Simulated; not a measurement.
# AgO2Fe, a composed functional: a self-consistent calculation at fixed positions

Program: an electronic-structure code (development build), plane waves with its own PAW datasets. The cell is strained, with displaced atoms. It was generated, and needn't be a real material.

## Input

Lengths are in Å, energies in eV and positions fractional. Keys for the starting density, mixing and convergence are left out.

```yaml
crystal:
  lattice:
    - [3.07545, -0.069173, -0.00177]
    - [-1.59763, 2.732223, -0.034004]
    - [-1.561302, 0.851652, 6.202132]
  atoms:
    - { symbol: Ag, position: [0.030258, 0.010375, 0.011016] }
    - { symbol: O, position: [0.149531, 0.865983, 0.330246] }
    - { symbol: O, position: [0.904016, 0.102813, 0.681169] }
    - { symbol: Fe, position: [0.417332, 0.460558, 0.494695], spin: 4.0 }
kpoints:
  mp_grid: { grid: [7, 7, 3], shift: [0, 0, 0] }
magnetization:
  spin_polarized: true
scf:
  occupations: { method: fermi_dirac }
hamiltonian:
  pseudopotentials: { kind: paw }
  xc: { preset: r2scan0, exx: 0.081 }
basis:
  ecutwfc: 500
```

## Result

- Free energy: -13224.8716 eV per cell, -3306.2179 eV per atom (its zero depends on the PAW datasets)
- Energy extrapolated to zero smearing: -13224.8715 eV per cell
- Valence electrons: 47
- k-points at the start of the run: 74
- Spin: collinear
- Total spin moment of the cell: about 5.0 μB

Electrons near each atom are the smooth valence density's integral over a sphere (radii in Å: Ag 1.40, O 0.95, Fe 1.40). The spheres may overlap, only waves up to 11 Å⁻¹ are summed, and the values aren't ionic charges. The spin moments are the program's own, from other spheres that don't overlap.

| Atom | Electrons | Spin moment, μB |
|---|---|---|
| Ag 1 | 18.23 | 0.04 |
| O 2 | 5.77 | 0.31 |
| O 3 | 5.70 | 0.34 |
| Fe 4 | 15.63 | 3.83 |

Long-wave Fourier components of the smooth valence density, as its integral over the cell times exp(-iG·r), in electrons:

| h k l | d, Å | Re | Im |
|---|---|---|---|
| 0 0 1 | 6.211 | -2.46 | -1.45 |
| 0 0 2 | 3.106 | 18.8 | -0.67 |
| 1 -1 -1 | 2.690 | 8.42 | -4.77 |
| 0 1 0 | 2.677 | 7.47 | -2.70 |
| 1 -1 0 | 2.621 | 21.5 | 1.22 |
| 1 0 0 | 2.589 | 7.82 | -8.18 |
| 0 1 1 | 2.571 | 23.0 | 1.45 |
| 1 0 -1 | 2.531 | 22.1 | 3.08 |
| 0 1 -1 | 2.360 | 12.7 | 1.17 |
| 1 -1 -2 | 2.339 | 13.5 | 3.30 |
| 1 0 1 | 2.269 | 10.9 | 3.76 |
| 1 -1 1 | 2.211 | -5.32 | -2.71 |
| 1 0 -2 | 2.158 | -5.32 | -3.74 |
| 0 1 2 | 2.157 | -5.99 | -4.83 |

This state isn't known to be the ground state. A hybrid can settle in a wrong state on a partly filled d or f shell, so these values are doubtful.
